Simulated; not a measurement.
# Cd6Tm2, PBE: a self-consistent calculation at fixed positions

Program: an electronic-structure code (development build), plane waves with its own PAW datasets. The cell is a known structure type with other elements put in, at an estimated volume. It was generated, and needn't be a real material.

## Input

Lengths are in Å, energies in eV and positions fractional. Keys for the starting density, mixing and convergence are left out.

```yaml
crystal:
  lattice:
    - [3.577021, 5.268842, 0.0]
    - [3.577021, -5.268842, 0.0]
    - [0.0, 0.0, -4.780384]
  atoms:
    - { symbol: Cd, position: [0.3079, 0.1179, 0.75] }
    - { symbol: Cd, position: [0.6921, 0.8821, 0.25] }
    - { symbol: Cd, position: [0.1179, 0.3079, 0.25] }
    - { symbol: Cd, position: [0.8821, 0.6921, 0.75] }
    - { symbol: Tm, position: [0.3679, 0.6321, 0.75] }
    - { symbol: Tm, position: [0.6321, 0.3679, 0.25] }
    - { symbol: Cd, position: [0.8249, 0.1751, 0.75] }
    - { symbol: Cd, position: [0.1751, 0.8249, 0.25] }
kpoints:
  mp_grid: { grid: [3, 3, 4], shift: [0.5, 0.5, 0.5] }
magnetization:
  spin_polarized: false
scf:
  occupations: { method: methfessel_paxton, width: 0.0112 }
  lower_state_search: "off"
hamiltonian:
  pseudopotentials: { kind: paw }
  xc: pbe
basis:
  ecutwfc: 420
```

## Result

- Free energy: -75351.0261 eV per cell, -9418.8783 eV per atom (its zero depends on the PAW datasets)
- Energy extrapolated to zero smearing: -75351.0260 eV per cell
- Valence electrons: 166
- k-points at the start of the run: 8
- Spin: not polarised

Electrons near each atom are the smooth valence density's integral over a sphere (radii in Å: Cd 1.40, Tm 1.40). The spheres may overlap, only waves up to 11 Å⁻¹ are summed, and the values aren't ionic charges.

| Atom | Electrons |
|---|---|
| Cd 1 | 18.83 |
| Cd 2 | 18.83 |
| Cd 3 | 18.83 |
| Cd 4 | 18.83 |
| Tm 5 | 20.90 |
| Tm 6 | 20.90 |
| Cd 7 | 18.81 |
| Cd 8 | 18.81 |

Long-wave Fourier components of the smooth valence density, as its integral over the cell times exp(-iG·r), in electrons:

| h k l | d, Å | Re | Im |
|---|---|---|---|
| 0 1 0 | 5.919 | 2.21 | 0.00 |
| 1 0 0 | 5.919 | 2.21 | 0.00 |
| 1 -1 0 | 5.269 | 1.57 | 0.00 |
| 0 1 1 | 3.719 | -6.67 | 0.00 |
| 0 1 -1 | 3.719 | 6.67 | 0.00 |
| 1 0 1 | 3.719 | 6.67 | 0.00 |
| 1 0 -1 | 3.719 | -6.67 | 0.00 |
| 1 1 0 | 3.577 | 11.0 | 0.00 |
| 1 -1 1 | 3.540 | -2.90 | 0.00 |
| 1 -1 -1 | 3.540 | 2.90 | 0.00 |
| 1 -2 0 | 3.153 | -4.52 | 0.00 |
| 2 -1 0 | 3.153 | -4.52 | 0.00 |
| 0 2 0 | 2.959 | -36.1 | 0.00 |
| 2 0 0 | 2.959 | -36.1 | 0.00 |

This state isn't known to be the ground state.
